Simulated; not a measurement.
# NaCs2I6, PBE: a self-consistent calculation at fixed positions

Program: an electronic-structure code (development build), plane waves with its own PAW datasets. The cell is a known structure type with other elements put in, at an estimated volume. It was generated, and needn't be a real material.

## Input

Lengths are in Å, energies in eV and positions fractional. Keys for the starting density, mixing and convergence are left out.

```yaml
crystal:
  lattice:
    - [-4.540117, 4.540117, 4.667929]
    - [4.540117, -4.540117, 4.667929]
    - [4.540117, 4.540117, -4.667929]
  atoms:
    - { symbol: Na, position: [0.0, 0.0, 0.0] }
    - { symbol: Cs, position: [0.75, 0.25, 0.5] }
    - { symbol: Cs, position: [0.25, 0.75, 0.5] }
    - { symbol: I, position: [0.79379, 0.79379, 0.58758] }
    - { symbol: I, position: [0.79379, 0.20621, 0.0] }
    - { symbol: I, position: [0.20621, 0.20621, 0.41242] }
    - { symbol: I, position: [0.20621, 0.79379, 0.0] }
    - { symbol: I, position: [0.65006, 0.65006, 0.0] }
    - { symbol: I, position: [0.34994, 0.34994, 0.0] }
kpoints:
  mp_grid: { grid: [3, 3, 3], shift: [0.0, 0.0, 0.0] }
magnetization:
  spin_polarized: false
scf:
  occupations: { method: methfessel_paxton, width: 0.0152 }
  lower_state_search: "off"
hamiltonian:
  pseudopotentials: { kind: paw }
  xc: pbe
basis:
  ecutwfc: 420
```

## Result

- Free energy: -57911.3793 eV per cell, -6434.5977 eV per atom (its zero depends on the PAW datasets)
- Energy extrapolated to zero smearing: -57911.3794 eV per cell
- Valence electrons: 129
- k-points at the start of the run: 6
- Spin: not polarised

Electrons near each atom are the smooth valence density's integral over a sphere (radii in Å: Na 1.40, Cs 1.40, I 1.40). The spheres may overlap, only waves up to 11 Å⁻¹ are summed, and the values aren't ionic charges.

| Atom | Electrons |
|---|---|
| Na 1 | 8.68 |
| Cs 2 | 6.68 |
| Cs 3 | 6.68 |
| I 4 | 15.11 |
| I 5 | 15.11 |
| I 6 | 15.11 |
| I 7 | 15.11 |
| I 8 | 14.97 |
| I 9 | 14.97 |

Long-wave Fourier components of the smooth valence density, as its integral over the cell times exp(-iG·r), in electrons:

| h k l | d, Å | Re | Im |
|---|---|---|---|
| 1 0 -1 | 6.509 | 7.00 | 0.00 |
| 0 1 0 | 6.509 | 7.00 | 0.00 |
| 0 1 -1 | 6.509 | 7.00 | 0.00 |
| 1 0 0 | 6.509 | 7.00 | 0.00 |
| 1 -1 0 | 6.421 | 28.8 | 0.00 |
| 0 0 1 | 6.421 | 28.8 | 0.00 |
| 1 1 -1 | 4.668 | 42.3 | 0.00 |
| 1 -1 -1 | 4.540 | -1.10 | 0.00 |
| 1 -1 1 | 4.540 | -1.10 | 0.00 |
| 1 1 -2 | 3.776 | 12.0 | 0.00 |
| 2 0 -1 | 3.776 | 12.0 | 0.00 |
| 0 2 -1 | 3.776 | 12.0 | 0.00 |
| 1 1 0 | 3.776 | 12.0 | 0.00 |
| 2 -1 0 | 3.724 | -17.8 | 0.00 |

This state isn't known to be the ground state.
